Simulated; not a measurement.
# Nd4S8Cu4, PBE: a self-consistent calculation at fixed positions

Program: an electronic-structure code (development build), plane waves with its own PAW datasets. The cell is strained, with displaced atoms. It was generated, and needn't be a real material.

## Input

Lengths are in Å, energies in eV and positions fractional. Keys for the starting density, mixing and convergence are left out.

```yaml
crystal:
  lattice:
    - [6.498703, 0.027443, -0.002624]
    - [0.030202, 7.204305, 0.003082]
    - [-1.013082, -0.001366, 6.725707]
  atoms:
    - { symbol: Nd, position: [0.800504, 0.065913, 0.199384] }
    - { symbol: Nd, position: [0.178276, 0.544461, 0.2823] }
    - { symbol: Nd, position: [0.20037, 0.933989, 0.790456] }
    - { symbol: Nd, position: [0.819692, 0.443658, 0.689992] }
    - { symbol: S, position: [0.411452, 0.604728, 0.712764] }
    - { symbol: S, position: [0.612128, 0.126597, 0.789362] }
    - { symbol: S, position: [0.590667, 0.36791, 0.254942] }
    - { symbol: S, position: [0.396325, 0.915574, 0.221969] }
    - { symbol: Cu, position: [0.420703, 0.14545, 0.436229] }
    - { symbol: Cu, position: [0.57427, 0.667922, 0.056063] }
    - { symbol: Cu, position: [0.576073, 0.85436, 0.567624] }
    - { symbol: Cu, position: [0.405232, 0.339928, 0.932922] }
    - { symbol: S, position: [0.071783, 0.239461, 0.489868] }
    - { symbol: S, position: [0.931077, 0.722295, 0.006481] }
    - { symbol: S, position: [0.934177, 0.743174, 0.497794] }
    - { symbol: S, position: [0.081009, 0.290127, 0.999286] }
kpoints:
  mp_grid: { grid: [3, 3, 3], shift: [0.5, 0.0, 0.0] }
magnetization:
  spin_polarized: false
scf:
  occupations: { method: fermi_dirac }
  lower_state_search: "off"
hamiltonian:
  pseudopotentials: { kind: paw }
  xc: pbe
basis:
  ecutwfc: 420
```

## Result

- Free energy: -63055.6434 eV per cell, -3940.9777 eV per atom (its zero depends on the PAW datasets)
- Energy extrapolated to zero smearing: -63054.3878 eV per cell
- Valence electrons: 180
- k-points at the start of the run: 14
- Spin: not polarised

Electrons near each atom are the smooth valence density's integral over a sphere (radii in Å: Nd 1.40, S 1.32, Cu 1.40). The spheres may overlap, only waves up to 11 Å⁻¹ are summed, and the values aren't ionic charges.

| Atom | Electrons |
|---|---|
| Nd 1 | 11.55 |
| Nd 2 | 11.60 |
| Nd 3 | 11.48 |
| Nd 4 | 11.56 |
| S 5 | 5.42 |
| S 6 | 5.43 |
| S 7 | 5.46 |
| S 8 | 5.44 |
| Cu 9 | 18.73 |
| Cu 10 | 18.44 |
| Cu 11 | 18.50 |
| Cu 12 | 18.75 |
| S 13 | 5.46 |
| S 14 | 5.44 |
| S 15 | 5.44 |
| S 16 | 5.49 |

Long-wave Fourier components of the smooth valence density, as its integral over the cell times exp(-iG·r), in electrons:

| h k l | d, Å | Re | Im |
|---|---|---|---|
| 0 1 0 | 7.204 | 1.00 | -2.02 |
| 0 0 1 | 6.725 | 1.10 | 0.35 |
| 1 0 0 | 6.426 | -43.1 | -2.48 |
| 1 0 -1 | 5.037 | -1.30 | -0.13 |
| 0 1 1 | 4.918 | -26.4 | -0.43 |
| 0 1 -1 | 4.914 | -21.8 | 1.44 |
| 1 1 0 | 4.816 | -22.4 | 0.86 |
| 1 -1 0 | 4.775 | 7.72 | 1.61 |
| 1 0 1 | 4.334 | -0.48 | -2.88 |
| 1 1 -1 | 4.140 | 11.3 | 1.10 |
| 1 -1 -1 | 4.116 | 16.2 | 2.01 |
| 1 1 1 | 3.724 | 42.7 | 3.76 |
| 1 -1 1 | 3.704 | 43.4 | 5.06 |
| 0 2 0 | 3.602 | -10.2 | 1.07 |

This state isn't known to be the ground state.
